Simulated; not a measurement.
# HfLi2F6, r2SCAN: a self-consistent calculation at fixed positions

Program: an electronic-structure code (development build), plane waves with its own PAW datasets. The cell is strained, with displaced atoms. It was generated, and needn't be a real material.

## Input

Lengths are in Å, energies in eV and positions fractional. Keys for the starting density, mixing and convergence are left out.

```yaml
crystal:
  lattice:
    - [2.455579, 4.230496, -0.103392]
    - [-2.536726, 4.277346, 0.059792]
    - [-0.152362, -0.023503, 4.608266]
  atoms:
    - { symbol: Hf, position: [0.008738, 0.993747, 0.993971] }
    - { symbol: Li, position: [0.347143, 0.311154, 0.509589] }
    - { symbol: Li, position: [0.669431, 0.676304, 0.490714] }
    - { symbol: F, position: [0.987589, 0.352243, 0.237953] }
    - { symbol: F, position: [0.639619, 0.0298, 0.26479] }
    - { symbol: F, position: [0.333217, 0.671701, 0.28356] }
    - { symbol: F, position: [0.680389, 0.302765, 0.751734] }
    - { symbol: F, position: [0.318749, 0.007193, 0.745738] }
    - { symbol: F, position: [0.006954, 0.665387, 0.737172] }
kpoints:
  mp_grid: { grid: [4, 4, 4], shift: [0.5, 0.0, 0.5] }
magnetization:
  spin_polarized: false
scf:
  occupations: { method: fermi_dirac }
  lower_state_search: "off"
hamiltonian:
  pseudopotentials: { kind: paw }
  xc: r2scan
basis:
  ecutwfc: 500
```

## Result

- Free energy: -21017.4011 eV per cell, -2335.2668 eV per atom (its zero depends on the PAW datasets)
- Energy extrapolated to zero smearing: -21017.4011 eV per cell
- Valence electrons: 74
- k-points at the start of the run: 32
- Spin: not polarised

Electrons near each atom are the smooth valence density's integral over a sphere (radii in Å: Hf 1.40, Li 1.40, F 0.96). The spheres may overlap, only waves up to 11 Å⁻¹ are summed, and the values aren't ionic charges.

| Atom | Electrons |
|---|---|
| Hf 1 | 24.39 |
| Li 2 | 3.86 |
| Li 3 | 3.61 |
| F 4 | 6.76 |
| F 5 | 6.77 |
| F 6 | 6.80 |
| F 7 | 6.84 |
| F 8 | 6.80 |
| F 9 | 6.78 |

Long-wave Fourier components of the smooth valence density, as its integral over the cell times exp(-iG·r), in electrons:

| h k l | d, Å | Re | Im |
|---|---|---|---|
| 0 0 1 | 4.601 | 14.5 | 0.87 |
| 0 1 0 | 4.337 | 19.3 | -0.76 |
| 1 0 0 | 4.264 | 18.3 | -1.41 |
| 1 1 0 | 4.253 | 18.3 | 0.37 |
| 0 1 1 | 3.240 | 19.6 | 1.12 |
| 1 0 -1 | 3.229 | 20.5 | -2.57 |
| 1 1 -1 | 3.141 | 19.8 | -2.65 |
| 1 1 1 | 3.106 | 18.1 | -0.08 |
| 0 1 -1 | 3.078 | 18.6 | -3.06 |
| 1 0 1 | 3.035 | 20.7 | 2.08 |
| 1 -1 0 | 2.492 | 0.74 | -2.81 |
| 1 2 0 | 2.485 | 6.91 | 0.89 |
| 2 1 0 | 2.444 | 4.13 | -1.87 |
| 0 0 2 | 2.300 | -9.73 | 2.26 |

This state isn't known to be the ground state.
